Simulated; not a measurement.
# In2Cs2Se4, a composed functional: a self-consistent calculation at fixed positions

Program: an electronic-structure code (development build), plane waves with its own PAW datasets. The cell is a known structure type with other elements put in, at an estimated volume. It was generated, and needn't be a real material.

## Input

Lengths are in Å, energies in eV and positions fractional. Keys for the starting density, mixing and convergence are left out.

```yaml
crystal:
  lattice:
    - [3.92344, 6.45297, 0.0]
    - [3.92344, -6.45297, 0.0]
    - [2.437381, 0.0, -5.742103]
  atoms:
    - { symbol: In, position: [0.9967, 0.0033, 0.75] }
    - { symbol: In, position: [0.0033, 0.9967, 0.25] }
    - { symbol: Cs, position: [0.3547, 0.6453, 0.75] }
    - { symbol: Cs, position: [0.6453, 0.3547, 0.25] }
    - { symbol: Se, position: [0.28, 0.08, 0.908] }
    - { symbol: Se, position: [0.92, 0.72, 0.592] }
    - { symbol: Se, position: [0.72, 0.92, 0.092] }
    - { symbol: Se, position: [0.08, 0.28, 0.408] }
kpoints:
  mp_grid: { grid: [3, 3, 3], shift: [0.5, 0.5, 0.0] }
magnetization:
  spin_polarized: false
scf:
  occupations: { method: fermi_dirac }
  lower_state_search: "off"
hamiltonian:
  pseudopotentials: { kind: paw }
  xc: { exchange: r2scan, correlation: pbe }
basis:
  ecutwfc: 500
```

## Result

- Free energy: -44512.2149 eV per cell, -5564.0269 eV per atom (its zero depends on the PAW datasets)
- Energy extrapolated to zero smearing: -44512.2149 eV per cell
- Valence electrons: 108
- k-points at the start of the run: 10
- Spin: not polarised

Electrons near each atom are the smooth valence density's integral over a sphere (radii in Å: In 1.40, Cs 1.40, Se 1.40). The spheres may overlap, only waves up to 11 Å⁻¹ are summed, and the values aren't ionic charges.

| Atom | Electrons |
|---|---|
| In 1 | 11.87 |
| In 2 | 11.87 |
| Cs 3 | 6.68 |
| Cs 4 | 6.68 |
| Se 5 | 15.30 |
| Se 6 | 15.30 |
| Se 7 | 15.30 |
| Se 8 | 15.30 |

Long-wave Fourier components of the smooth valence density, as its integral over the cell times exp(-iG·r), in electrons:

| h k l | d, Å | Re | Im |
|---|---|---|---|
| 1 -1 0 | 6.453 | 37.1 | 0.00 |
| 0 1 0 | 6.303 | 34.2 | 0.00 |
| 1 0 0 | 6.303 | 34.2 | 0.00 |
| 0 1 1 | 5.223 | 8.50 | 0.00 |
| 1 0 1 | 5.223 | -8.50 | 0.00 |
| 1 -1 1 | 4.290 | 17.0 | 0.00 |
| 1 -1 -1 | 4.290 | -17.0 | 0.00 |
| 1 -2 0 | 3.696 | 18.7 | 0.00 |
| 2 -1 0 | 3.696 | 18.7 | 0.00 |
| 0 1 -1 | 3.668 | 35.0 | 0.00 |
| 1 0 -1 | 3.668 | -35.0 | 0.00 |
| 1 1 0 | 3.611 | -5.44 | 0.00 |
| 1 -2 -1 | 3.436 | 21.8 | 0.00 |
| 2 -1 1 | 3.436 | -21.8 | 0.00 |

This state isn't known to be the ground state.
